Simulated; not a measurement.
# NdPd2In, PBE: a self-consistent calculation at fixed positions

Program: an electronic-structure code (development build), plane waves with its own PAW datasets. The cell is a known structure type with other elements put in, at an estimated volume. It was generated, and needn't be a real material.

## Input

Lengths are in Å, energies in eV and positions fractional. Keys for the starting density, mixing and convergence are left out.

```yaml
crystal:
  lattice:
    - [0.0, 3.3786756, 3.3786756]
    - [3.3786756, 0.0, 3.3786756]
    - [3.3786756, 3.3786756, 0.0]
  atoms:
    - { symbol: Nd, position: [0.5, 0.5, 0.5] }
    - { symbol: Pd, position: [0.25, 0.25, 0.25] }
    - { symbol: Pd, position: [0.75, 0.75, 0.75] }
    - { symbol: In, position: [0.0, 0.0, 0.0] }
kpoints:
  mp_grid: { grid: [5, 5, 5], shift: [0.0, 0.0, 0.0] }
magnetization:
  spin_polarized: false
scf:
  occupations: { method: fermi_dirac }
  lower_state_search: "off"
hamiltonian:
  pseudopotentials: { kind: paw }
  xc: pbe
basis:
  ecutwfc: 420
```

## Result

- Free energy: -26875.7263 eV per cell, -6718.9316 eV per atom (its zero depends on the PAW datasets)
- Energy extrapolated to zero smearing: -26875.4472 eV per cell
- Valence electrons: 63
- k-points at the start of the run: 10
- Spin: not polarised

Electrons near each atom are the smooth valence density's integral over a sphere (radii in Å: Nd 1.40, Pd 1.40, In 1.40). The spheres may overlap, only waves up to 11 Å⁻¹ are summed, and the values aren't ionic charges.

| Atom | Electrons |
|---|---|
| Nd 1 | 11.67 |
| Pd 2 | 17.34 |
| Pd 3 | 17.34 |
| In 4 | 11.56 |

Long-wave Fourier components of the smooth valence density, as the integral over the cell of the density times exp(-iG·r), in electrons:

| h k l | d, Å | Re | Im |
|---|---|---|---|
| 0 0 1 | 3.901 | 0.55 | 0.00 |
| 0 1 0 | 3.901 | 0.55 | 0.00 |
| 1 0 0 | 3.901 | 0.55 | 0.00 |
| 1 1 1 | 3.901 | 0.55 | 0.00 |
| 0 1 1 | 3.379 | -9.60 | 0.00 |
| 1 0 1 | 3.379 | -9.60 | 0.00 |
| 1 1 0 | 3.379 | -9.60 | 0.00 |
| 0 1 -1 | 2.389 | 29.2 | 0.00 |
| 1 0 -1 | 2.389 | 29.2 | 0.00 |
| 1 1 2 | 2.389 | 29.2 | 0.00 |
| 1 2 1 | 2.389 | 29.2 | 0.00 |
| 1 -1 0 | 2.389 | 29.2 | 0.00 |
| 2 1 1 | 2.389 | 29.2 | 0.00 |
| 0 1 2 | 2.037 | 1.58 | 0.00 |

This state isn't known to be the ground state. Spin polarisation was switched off, and a magnetic state may lie much lower.
